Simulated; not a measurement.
# Li4Zn2Be8, RPBE: a self-consistent calculation at fixed positions

Program: an electronic-structure code (development build), plane waves with its own PAW datasets. The cell is a known structure type with other elements put in, at an estimated volume. It was generated, and needn't be a real material.

## Input

Lengths are in Å, energies in eV and positions fractional. Keys for the starting density, mixing and convergence are left out.

```yaml
crystal:
  lattice:
    - [0.0, 4.087243, 4.087243]
    - [4.087243, 0.0, 4.087243]
    - [4.087243, 4.087243, 0.0]
  atoms:
    - { symbol: Li, position: [0.0, 0.0, 0.0] }
    - { symbol: Li, position: [0.5, 0.0, 0.0] }
    - { symbol: Li, position: [0.0, 0.0, 0.5] }
    - { symbol: Li, position: [0.0, 0.5, 0.0] }
    - { symbol: Zn, position: [0.375, 0.375, 0.375] }
    - { symbol: Zn, position: [0.625, 0.625, 0.625] }
    - { symbol: Be, position: [0.235, 0.235, 0.235] }
    - { symbol: Be, position: [0.205, 0.765, 0.765] }
    - { symbol: Be, position: [0.235, 0.235, 0.795] }
    - { symbol: Be, position: [0.765, 0.205, 0.765] }
    - { symbol: Be, position: [0.795, 0.235, 0.235] }
    - { symbol: Be, position: [0.765, 0.765, 0.765] }
    - { symbol: Be, position: [0.235, 0.795, 0.235] }
    - { symbol: Be, position: [0.765, 0.765, 0.205] }
kpoints:
  mp_grid: { grid: [4, 4, 4], shift: [0.0, 0.0, 0.0] }
magnetization:
  spin_polarized: false
scf:
  occupations: { method: fermi_dirac }
  lower_state_search: "off"
hamiltonian:
  pseudopotentials: { kind: paw }
  xc: rpbe
basis:
  ecutwfc: 420
```

## Result

- Free energy: -8197.1859 eV per cell, -585.5133 eV per atom (its zero depends on the PAW datasets)
- Energy extrapolated to zero smearing: -8197.1239 eV per cell
- Valence electrons: 52
- k-points at the start of the run: 8
- Spin: not polarised

Electrons near each atom are the smooth valence density's integral over a sphere (radii in Å: Li 1.40, Zn 1.40, Be 1.31). The spheres may overlap, only waves up to 11 Å⁻¹ are summed, and the values aren't ionic charges.

| Atom | Electrons |
|---|---|
| Li 1 | 4.10 |
| Li 2 | 4.10 |
| Li 3 | 4.10 |
| Li 4 | 4.10 |
| Zn 5 | 11.77 |
| Zn 6 | 11.77 |
| Be 7 | 2.10 |
| Be 8 | 2.10 |
| Be 9 | 2.10 |
| Be 10 | 2.10 |
| Be 11 | 2.10 |
| Be 12 | 2.10 |
| Be 13 | 2.10 |
| Be 14 | 2.10 |

Long-wave Fourier components of the smooth valence density, as its integral over the cell times exp(-iG·r), in electrons:

| h k l | d, Å | Re | Im |
|---|---|---|---|
| 0 0 1 | 4.720 | -8.17 | 0.00 |
| 0 1 0 | 4.720 | -8.17 | 0.00 |
| 1 0 0 | 4.720 | -8.17 | 0.00 |
| 1 1 1 | 4.720 | 8.17 | 0.00 |
| 0 1 -1 | 2.890 | 16.6 | 0.00 |
| 1 0 -1 | 2.890 | 16.6 | 0.00 |
| 1 1 2 | 2.890 | -16.6 | 0.00 |
| 1 2 1 | 2.890 | -16.6 | 0.00 |
| 1 -1 0 | 2.890 | 16.6 | 0.00 |
| 2 1 1 | 2.890 | -16.6 | 0.00 |
| 0 1 2 | 2.465 | 13.6 | 0.00 |
| 0 2 1 | 2.465 | 13.6 | 0.00 |
| 1 0 2 | 2.465 | 13.6 | 0.00 |
| 1 1 -1 | 2.465 | -13.6 | 0.00 |

This state isn't known to be the ground state.
